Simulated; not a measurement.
# FNa, r2SCAN: a self-consistent calculation at fixed positions

Program: an electronic-structure code (development build), plane waves with its own PAW datasets. The system is an isolated atom, molecule or cluster in a periodic box.

## Input

Lengths are in Å, energies in eV and positions fractional. Keys for the starting density, mixing and convergence are left out.

```yaml
crystal:
  lattice:
    - [13.933237, 0.0, 0.0]
    - [0.0, 13.933237, 0.0]
    - [0.0, 0.0, 13.933237]
  atoms:
    - { symbol: F, position: [0.5, 0.5, 0.384774338], spin: 1.5 }
    - { symbol: Na, position: [0.5, 0.5, 0.615225662], spin: 1.5 }
kpoints:
  mp_grid: { grid: [1, 1, 1], shift: [0.0, 0.0, 0.0] }
magnetization:
  spin_polarized: true
scf:
  occupations: { method: gaussian, width: 0.0951 }
hamiltonian:
  pseudopotentials: { kind: paw }
  xc: r2scan
basis:
  ecutwfc: 500
total_charge: 1
```

## Result

- Free energy: -2289.9612 eV per cell, -1144.9806 eV per atom (its zero depends on the PAW datasets)
- Energy extrapolated to zero smearing: -2289.9612 eV per cell
- Valence electrons: 15
- k-points at the start of the run: 1 (the crystal's symmetry wasn't imposed)
- Spin: collinear
- Total spin moment of the cell: about 1.0 μB

Electrons near each atom are the smooth valence density's integral over a sphere (radii in Å: F 0.96, Na 1.40). The spheres may overlap, only waves up to 11 Å⁻¹ are summed, and the values aren't ionic charges. The spin moments are the program's own, from other spheres that don't overlap.

| Atom | Electrons | Spin moment, μB |
|---|---|---|
| F 1 | 6.26 | 0.99 |
| Na 2 | 7.98 | 0.00 |

Long-wave Fourier components of the smooth valence density, as its integral over the cell times exp(-iG·r), in electrons:

| h k l | d, Å | Re | Im |
|---|---|---|---|
| 0 0 1 | 13.933 | -11.1 | 0.71 |
| 0 1 0 | 13.933 | -14.8 | 0.00 |
| 1 0 0 | 13.933 | -14.8 | 0.00 |
| 0 1 1 | 9.852 | 11.0 | -0.72 |
| 0 1 -1 | 9.852 | 11.0 | 0.72 |
| 1 0 1 | 9.852 | 11.0 | -0.72 |
| 1 0 -1 | 9.852 | 11.0 | 0.72 |
| 1 1 0 | 9.852 | 14.7 | 0.00 |
| 1 -1 0 | 9.852 | 14.7 | 0.00 |
| 1 1 1 | 8.044 | -10.9 | 0.75 |
| 1 1 -1 | 8.044 | -10.9 | -0.75 |
| 1 -1 1 | 8.044 | -10.9 | 0.73 |
| 1 -1 -1 | 8.044 | -10.9 | -0.73 |
| 0 0 2 | 6.967 | 1.80 | -1.14 |

This state isn't known to be the ground state.
